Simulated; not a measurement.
# Ga14Rb2, r2SCAN: a self-consistent calculation at fixed positions

Program: an electronic-structure code (development build), plane waves with its own PAW datasets. The cell is strained, with displaced atoms. It was generated, and needn't be a real material.

## Input

Lengths are in Å, energies in eV and positions fractional. Keys for the starting density, mixing and convergence are left out.

```yaml
crystal:
  lattice:
    - [5.798446, 3.342225, 0.026672]
    - [5.782611, -3.314809, -0.002912]
    - [-1.950283, -3.375731, -9.633641]
  atoms:
    - { symbol: Ga, position: [0.742964, 0.172298, 0.548824] }
    - { symbol: Ga, position: [0.267692, 0.822836, 0.418604] }
    - { symbol: Ga, position: [0.581133, 0.466349, 0.157563] }
    - { symbol: Ga, position: [0.398607, 0.565825, 0.876464] }
    - { symbol: Ga, position: [0.448916, 0.239174, 0.262506] }
    - { symbol: Ga, position: [0.537563, 0.761024, 0.740104] }
    - { symbol: Ga, position: [0.489047, 0.265064, 0.745413] }
    - { symbol: Ga, position: [0.071928, 0.250554, 0.270825] }
    - { symbol: Ga, position: [0.437247, 0.796086, 0.256123] }
    - { symbol: Ga, position: [0.986133, 0.742527, 0.735046] }
    - { symbol: Rb, position: [0.016422, 0.21831, 0.912947] }
    - { symbol: Rb, position: [0.874474, 0.812681, 0.094471] }
    - { symbol: Ga, position: [0.83513, 0.830642, 0.438885] }
    - { symbol: Ga, position: [0.777201, 0.570516, 0.569738] }
    - { symbol: Ga, position: [0.130634, 0.17912, 0.556232] }
    - { symbol: Ga, position: [0.24264, 0.441023, 0.441075] }
kpoints:
  mp_grid: { grid: [4, 3, 2], shift: [0.5, 0.0, 0.0] }
magnetization:
  spin_polarized: false
scf:
  occupations: { method: fermi_dirac }
  lower_state_search: "off"
hamiltonian:
  pseudopotentials: { kind: paw }
  xc: r2scan
basis:
  ecutwfc: 500
```

## Result

- Free energy: -59619.9929 eV per cell, -3726.2496 eV per atom (its zero depends on the PAW datasets)
- Energy extrapolated to zero smearing: -59619.9513 eV per cell
- Valence electrons: 200
- k-points at the start of the run: 12
- Spin: not polarised

Electrons near each atom are the smooth valence density's integral over a sphere (radii in Å: Ga 1.40, Rb 1.40). The spheres may overlap, only waves up to 11 Å⁻¹ are summed, and the values aren't ionic charges.

| Atom | Electrons |
|---|---|
| Ga 1 | 12.06 |
| Ga 2 | 12.14 |
| Ga 3 | 12.12 |
| Ga 4 | 12.21 |
| Ga 5 | 12.07 |
| Ga 6 | 11.88 |
| Ga 7 | 11.89 |
| Ga 8 | 12.11 |
| Ga 9 | 12.15 |
| Ga 10 | 12.03 |
| Rb 11 | 7.50 |
| Rb 12 | 7.47 |
| Ga 13 | 12.12 |
| Ga 14 | 12.16 |
| Ga 15 | 12.06 |
| Ga 16 | 12.15 |

Long-wave Fourier components of the smooth valence density, as the integral over the cell of the density times exp(-iG·r), in electrons:

| h k l | d, Å | Re | Im |
|---|---|---|---|
| 0 0 1 | 9.615 | -44.8 | -3.84 |
| 1 0 -1 | 5.681 | -1.20 | -3.70 |
| 1 1 0 | 5.674 | 5.71 | -0.58 |
| 0 1 0 | 5.641 | -14.8 | 1.97 |
| 1 1 -1 | 5.380 | 25.5 | -2.77 |
| 0 1 1 | 5.360 | -20.1 | -2.75 |
| 1 0 0 | 5.350 | -15.7 | -5.81 |
| 0 0 2 | 4.807 | -18.2 | 4.57 |
| 1 0 -2 | 4.532 | 1.73 | 12.6 |
| 1 1 1 | 4.508 | 4.88 | 0.69 |
| 0 1 -1 | 4.487 | -0.64 | 7.34 |
| 1 1 -2 | 4.093 | 15.6 | -3.49 |
| 0 1 2 | 4.088 | -7.67 | -1.07 |
| 1 0 1 | 4.065 | -29.1 | 4.23 |

This state isn't known to be the ground state.
